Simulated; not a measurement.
# SrF2, PBE: a self-consistent calculation at fixed positions

Program: an electronic-structure code (development build), plane waves with its own PAW datasets. The cell is strained, with displaced atoms. It was generated, and needn't be a real material.

## Input

Lengths are in Å, energies in eV and positions fractional. Keys for the starting density, mixing and convergence are left out.

```yaml
crystal:
  lattice:
    - [-0.046525, 2.886102, 2.872735]
    - [2.832411, -0.046132, 2.872342]
    - [2.815257, 2.868556, -0.028979]
  atoms:
    - { symbol: Sr, position: [0.003676, 0.004231, 0.993971] }
    - { symbol: F, position: [0.245912, 0.250515, 0.251456] }
    - { symbol: F, position: [0.750727, 0.750731, 0.761321] }
kpoints:
  mp_grid: { grid: [5, 5, 5], shift: [0.0, 0.0, 0.0] }
magnetization:
  spin_polarized: false
scf:
  occupations: { method: fermi_dirac, width: 0.1273 }
  lower_state_search: "off"
hamiltonian:
  pseudopotentials: { kind: paw }
  xc: pbe
basis:
  ecutwfc: 420
```

## Result

- Free energy: -5167.1544 eV per cell, -1722.3848 eV per atom (its zero depends on the PAW datasets)
- Energy extrapolated to zero smearing: -5167.1544 eV per cell
- Valence electrons: 24
- k-points at the start of the run: 63
- Spin: not polarised

Electrons near each atom are the smooth valence density's integral over a sphere (radii in Å: Sr 1.40, F 0.96). The spheres may overlap, only waves up to 11 Å⁻¹ are summed, and the values aren't ionic charges.

| Atom | Electrons |
|---|---|
| Sr 1 | 8.09 |
| F 2 | 6.73 |
| F 3 | 6.73 |

Long-wave Fourier components of the smooth valence density, as the integral over the cell of the density times exp(-iG·r), in electrons:

| h k l | d, Å | Re | Im |
|---|---|---|---|
| 1 0 0 | 3.348 | 5.49 | -0.12 |
| 0 1 0 | 3.347 | 5.31 | -0.14 |
| 0 0 1 | 3.321 | 5.63 | 0.18 |
| 1 1 1 | 3.276 | 4.65 | -0.04 |
| 1 0 1 | 2.900 | -6.42 | 0.39 |
| 1 1 0 | 2.887 | -6.44 | -0.30 |
| 0 1 1 | 2.846 | -6.40 | 0.53 |
| 0 1 -1 | 2.056 | 10.7 | 0.14 |
| 1 -1 0 | 2.054 | 10.7 | 0.13 |
| 1 0 -1 | 2.038 | 10.6 | 0.27 |
| 2 1 1 | 2.036 | 10.6 | -0.27 |
| 1 2 1 | 2.016 | 10.4 | -0.39 |
| 1 1 2 | 2.009 | 10.3 | -0.53 |
| 1 -1 1 | 1.759 | 1.90 | 0.06 |

This state isn't known to be the ground state.
